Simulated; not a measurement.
# Tb2Si4C4, a composed functional: a self-consistent calculation at fixed positions

Program: an electronic-structure code (development build), plane waves with its own PAW datasets. The cell is a known structure type with other elements put in, at an estimated volume. It was generated, and needn't be a real material.

## Input

Lengths are in Å, energies in eV and positions fractional. Keys for the starting density, mixing and convergence are left out.

```yaml
crystal:
  lattice:
    - [5.787333, 0.0, 0.0]
    - [0.0, 5.787333, 0.0]
    - [0.0, 0.0, 4.24108]
  atoms:
    - { symbol: Tb, position: [0.0, 0.0, 0.0] }
    - { symbol: Tb, position: [0.5, 0.5, 0.0] }
    - { symbol: Si, position: [0.3613, 0.8613, 0.5] }
    - { symbol: Si, position: [0.1387, 0.3613, 0.5] }
    - { symbol: Si, position: [0.6387, 0.1387, 0.5] }
    - { symbol: Si, position: [0.8613, 0.6387, 0.5] }
    - { symbol: C, position: [0.1601, 0.6601, 0.5] }
    - { symbol: C, position: [0.3399, 0.1601, 0.5] }
    - { symbol: C, position: [0.8399, 0.3399, 0.5] }
    - { symbol: C, position: [0.6601, 0.8399, 0.5] }
kpoints:
  mp_grid: { grid: [3, 3, 4], shift: [0.5, 0.5, 0.0] }
magnetization:
  spin_polarized: false
scf:
  occupations: { method: fermi_dirac }
hamiltonian:
  pseudopotentials: { kind: paw }
  xc: { exchange: r2scan, correlation: pbe }
basis:
  ecutwfc: 500
```

## Result

- Free energy: -23459.7375 eV per cell, -2345.9737 eV per atom (its zero depends on the PAW datasets)
- Energy extrapolated to zero smearing: -23459.5572 eV per cell
- Valence electrons: 70
- k-points at the start of the run: 19 (the crystal's symmetry wasn't imposed)
- Spin: not polarised

Electrons near each atom are the smooth valence density's integral over a sphere (radii in Å: Tb 1.40, Si 1.40, C 1.06). The spheres may overlap, only waves up to 11 Å⁻¹ are summed, and the values aren't ionic charges.

| Atom | Electrons |
|---|---|
| Tb 1 | 16.86 |
| Tb 2 | 16.86 |
| Si 3 | 5.35 |
| Si 4 | 5.34 |
| Si 5 | 5.35 |
| Si 6 | 5.34 |
| C 7 | 4.48 |
| C 8 | 4.48 |
| C 9 | 4.48 |
| C 10 | 4.48 |

Long-wave Fourier components of the smooth valence density, as its integral over the cell times exp(-iG·r), in electrons:

| h k l | d, Å | Re | Im |
|---|---|---|---|
| 0 0 1 | 4.241 | 8.05 | 0.00 |
| 1 1 0 | 4.092 | 21.1 | 0.00 |
| 1 -1 0 | 4.092 | 21.1 | 0.00 |
| 0 1 1 | 3.421 | -0.04 | 0.00 |
| 1 0 -1 | 3.421 | 0.04 | 0.00 |
| 1 1 1 | 2.945 | 27.4 | 0.00 |
| 1 1 -1 | 2.945 | 27.4 | 0.00 |
| 1 -1 1 | 2.945 | 27.4 | 0.00 |
| 1 -1 -1 | 2.945 | 27.4 | 0.00 |
| 0 2 0 | 2.894 | 17.7 | 0.00 |
| 2 0 0 | 2.894 | 17.7 | 0.00 |
| 1 2 0 | 2.588 | -4.49 | 0.00 |
| 1 -2 0 | 2.588 | 4.49 | 0.00 |
| 2 1 0 | 2.588 | 4.49 | 0.00 |

This state isn't known to be the ground state.
